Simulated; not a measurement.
# MnTi2S4, r2SCAN: a self-consistent calculation at fixed positions

Program: an electronic-structure code (development build), plane waves with its own PAW datasets. The cell is a known structure type with other elements put in, at an estimated volume. It was generated, and needn't be a real material.

## Input

Lengths are in Å, energies in eV and positions fractional. Keys for the starting density, mixing and convergence are left out.

```yaml
crystal:
  lattice:
    - [0.0, 3.429314, 0.0]
    - [5.939687, 0.0, 0.0]
    - [-2.959437, 1.714657, -5.96063]
  atoms:
    - { symbol: Mn, position: [0.0, 0.0, 0.0] }
    - { symbol: Ti, position: [0.25, 0.75, 0.5] }
    - { symbol: Ti, position: [0.75, 0.25, 0.5] }
    - { symbol: S, position: [0.375, 0.95833, 0.25] }
    - { symbol: S, position: [0.625, 0.04167, 0.75] }
    - { symbol: S, position: [0.875, 0.45833, 0.25] }
    - { symbol: S, position: [0.125, 0.54167, 0.75] }
kpoints:
  mp_grid: { grid: [6, 4, 3], shift: [0.5, 0.5, 0.0] }
magnetization:
  spin_polarized: false
scf:
  occupations: { method: fermi_dirac }
  lower_state_search: "off"
hamiltonian:
  pseudopotentials: { kind: paw }
  xc: r2scan
basis:
  ecutwfc: 500
```

## Result

- Free energy: -12544.2895 eV per cell, -1792.0414 eV per atom (its zero depends on the PAW datasets)
- Energy extrapolated to zero smearing: -12544.2075 eV per cell
- Valence electrons: 63
- k-points at the start of the run: 36
- Spin: not polarised

Electrons near each atom are the smooth valence density's integral over a sphere (radii in Å: Mn 1.40, Ti 1.40, S 1.32). The spheres may overlap, only waves up to 11 Å⁻¹ are summed, and the values aren't ionic charges.

| Atom | Electrons |
|---|---|
| Mn 1 | 14.41 |
| Ti 2 | 10.98 |
| Ti 3 | 10.98 |
| S 4 | 5.50 |
| S 5 | 5.50 |
| S 6 | 5.42 |
| S 7 | 5.42 |

Long-wave Fourier components of the smooth valence density, as the integral over the cell of the density times exp(-iG·r), in electrons:

| h k l | d, Å | Re | Im |
|---|---|---|---|
| 0 0 1 | 5.961 | -7.00 | 0.00 |
| 0 1 0 | 5.320 | 13.0 | 0.00 |
| 0 1 -1 | 5.313 | 13.1 | 0.00 |
| 0 1 1 | 3.305 | 10.9 | 0.00 |
| 0 1 -2 | 3.300 | 10.9 | 0.00 |
| 1 0 0 | 3.296 | 10.9 | 0.00 |
| 1 0 1 | 3.296 | 10.9 | 0.00 |
| 0 0 2 | 2.980 | 14.2 | 0.00 |
| 1 1 0 | 2.970 | 19.6 | 0.00 |
| 1 -1 1 | 2.970 | 19.6 | 0.00 |
| 0 2 -1 | 2.970 | 19.5 | 0.00 |
| 0 2 0 | 2.660 | 3.73 | 0.00 |
| 1 1 1 | 2.659 | -10.5 | 0.00 |
| 1 -1 0 | 2.659 | -10.5 | 0.00 |

This state isn't known to be the ground state. Spin polarisation was switched off, and a magnetic state may lie much lower.
